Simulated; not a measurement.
# Cu4Hg2S4, PBE: a self-consistent calculation at fixed positions

Program: an electronic-structure code (development build), plane waves with its own PAW datasets. The cell is a known structure type with other elements put in, then strained and with its atoms displaced. It was generated, and needn't be a real material.

## Input

Lengths are in Å, energies in eV and positions fractional. Keys for the starting density, mixing and convergence are left out.

```yaml
crystal:
  lattice:
    - [3.817613, 0.019463, -0.046018]
    - [0.03857, 7.498548, -0.074848]
    - [-1.902612, -0.068143, 5.860861]
  atoms:
    - { symbol: Cu, position: [0.626015, 0.175263, 0.401832] }
    - { symbol: Cu, position: [0.442696, 0.688752, 0.130733] }
    - { symbol: Cu, position: [0.359804, 0.850724, 0.591022] }
    - { symbol: Cu, position: [0.5929, 0.348426, 0.893624] }
    - { symbol: Hg, position: [0.025292, 0.99325, 0.958992] }
    - { symbol: Hg, position: [0.021241, 0.50979, 0.509584] }
    - { symbol: S, position: [0.206037, 0.37075, 0.253299] }
    - { symbol: S, position: [0.828003, 0.880147, 0.254172] }
    - { symbol: S, position: [0.737315, 0.627341, 0.749323] }
    - { symbol: S, position: [0.163563, 0.126326, 0.696831] }
kpoints:
  mp_grid: { grid: [5, 3, 3], shift: [0.5, 0.0, 0.5] }
magnetization:
  spin_polarized: false
scf:
  occupations: { method: fermi_dirac, width: 0.0456 }
  lower_state_search: "off"
hamiltonian:
  pseudopotentials: { kind: paw }
  xc: pbe
basis:
  ecutwfc: 420
```

## Result

- Free energy: -57733.7959 eV per cell, -5773.3796 eV per atom (its zero depends on the PAW datasets)
- Energy extrapolated to zero smearing: -57733.7959 eV per cell
- Valence electrons: 140
- k-points at the start of the run: 23
- Spin: not polarised

Electrons near each atom are the smooth valence density's integral over a sphere (radii in Å: Cu 1.40, Hg 1.40, S 1.32). The spheres may overlap, only waves up to 11 Å⁻¹ are summed, and the values aren't ionic charges.

| Atom | Electrons |
|---|---|
| Cu 1 | 18.65 |
| Cu 2 | 18.61 |
| Cu 3 | 18.64 |
| Cu 4 | 18.34 |
| Hg 5 | 18.94 |
| Hg 6 | 18.96 |
| S 7 | 5.63 |
| S 8 | 5.66 |
| S 9 | 5.55 |
| S 10 | 5.73 |

Long-wave Fourier components of the smooth valence density, as its integral over the cell times exp(-iG·r), in electrons:

| h k l | d, Å | Re | Im |
|---|---|---|---|
| 0 1 0 | 7.497 | 1.85 | 2.18 |
| 0 0 1 | 5.837 | -5.72 | 2.55 |
| 0 1 -1 | 4.651 | 0.91 | -1.03 |
| 0 1 1 | 4.562 | 7.32 | 3.68 |
| 0 2 0 | 3.749 | -1.96 | 5.75 |
| 1 0 -1 | 3.640 | -7.38 | -2.13 |
| 1 0 0 | 3.617 | -16.6 | -1.69 |
| 1 1 -1 | 3.295 | 22.9 | -9.79 |
| 1 1 0 | 3.262 | 26.8 | -5.83 |
| 1 -1 -1 | 3.254 | 25.8 | -5.31 |
| 1 -1 0 | 3.253 | -19.2 | -4.53 |
| 0 2 -1 | 3.183 | 19.3 | -6.08 |
| 0 2 1 | 3.126 | -20.5 | 16.6 |
| 0 0 2 | 2.918 | 26.2 | 3.36 |

This state isn't known to be the ground state.
